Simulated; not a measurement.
# Zn2Al4O8, r2SCAN: a self-consistent calculation at fixed positions

Program: an electronic-structure code (development build), plane waves with its own PAW datasets. The cell matches entry 9013642 of the Crystallography Open Database, at 1.009 times its volume per atom.

## Input

Lengths are in Å, energies in eV and positions fractional. Keys for the starting density, mixing and convergence are left out.

```yaml
crystal:
  lattice:
    - [0.0, 4.05499837, 4.05499837]
    - [4.05499837, 0.0, 4.05499837]
    - [4.05499837, 4.05499837, 0.0]
  atoms:
    - { symbol: Zn, position: [0.125, 0.125, 0.125] }
    - { symbol: Zn, position: [0.875, 0.875, 0.875] }
    - { symbol: Al, position: [0.5, 0.5, 0.5] }
    - { symbol: Al, position: [0.0, 0.5, 0.5] }
    - { symbol: Al, position: [0.5, 0.5, 0.0] }
    - { symbol: Al, position: [0.5, 0.0, 0.5] }
    - { symbol: O, position: [0.2644, 0.2644, 0.2644] }
    - { symbol: O, position: [0.2932, 0.7356, 0.7356] }
    - { symbol: O, position: [0.2644, 0.2644, 0.7068] }
    - { symbol: O, position: [0.7356, 0.2932, 0.7356] }
    - { symbol: O, position: [0.7068, 0.2644, 0.2644] }
    - { symbol: O, position: [0.7356, 0.7356, 0.7356] }
    - { symbol: O, position: [0.2644, 0.7068, 0.2644] }
    - { symbol: O, position: [0.7356, 0.7356, 0.2932] }
kpoints:
  mp_grid: { grid: [4, 4, 4], shift: [0.0, 0.0, 0.0] }
magnetization:
  spin_polarized: false
scf:
  occupations: { method: tetrahedron }
  lower_state_search: "off"
hamiltonian:
  pseudopotentials: { kind: paw }
  xc: r2scan
basis:
  ecutwfc: 500
```

## Result

- Free energy: -13381.3914 eV per cell, -955.8137 eV per atom (its zero depends on the PAW datasets)
- Valence electrons: 84
- k-points at the start of the run: 8
- Spin: not polarised

Electrons near each atom are the smooth valence density's integral over a sphere (radii in Å: Zn 1.40, Al 1.40, O 0.95). The spheres may overlap, only waves up to 11 Å⁻¹ are summed, and the values aren't ionic charges.

| Atom | Electrons |
|---|---|
| Zn 1 | 11.87 |
| Zn 2 | 11.87 |
| Al 3 | 3.76 |
| Al 4 | 3.76 |
| Al 5 | 3.76 |
| Al 6 | 3.76 |
| O 7 | 5.90 |
| O 8 | 5.90 |
| O 9 | 5.90 |
| O 10 | 5.90 |
| O 11 | 5.90 |
| O 12 | 5.90 |
| O 13 | 5.90 |
| O 14 | 5.90 |

Long-wave Fourier components of the smooth valence density, as its integral over the cell times exp(-iG·r), in electrons:

| h k l | d, Å | Re | Im |
|---|---|---|---|
| 0 0 1 | 4.682 | 5.54 | 0.00 |
| 0 1 0 | 4.682 | 5.54 | 0.00 |
| 1 0 0 | 4.682 | 5.54 | 0.00 |
| 1 1 1 | 4.682 | -5.54 | 0.00 |
| 0 1 -1 | 2.867 | 17.6 | 0.00 |
| 1 0 -1 | 2.867 | 17.6 | 0.00 |
| 1 1 2 | 2.867 | -17.6 | 0.00 |
| 1 2 1 | 2.867 | -17.6 | 0.00 |
| 1 -1 0 | 2.867 | 17.6 | 0.00 |
| 2 1 1 | 2.867 | -17.6 | 0.00 |
| 0 1 2 | 2.445 | -9.34 | 0.00 |
| 0 2 1 | 2.445 | -9.34 | 0.00 |
| 1 0 2 | 2.445 | -9.34 | 0.00 |
| 1 1 -1 | 2.445 | 9.34 | 0.00 |

This state isn't known to be the ground state.
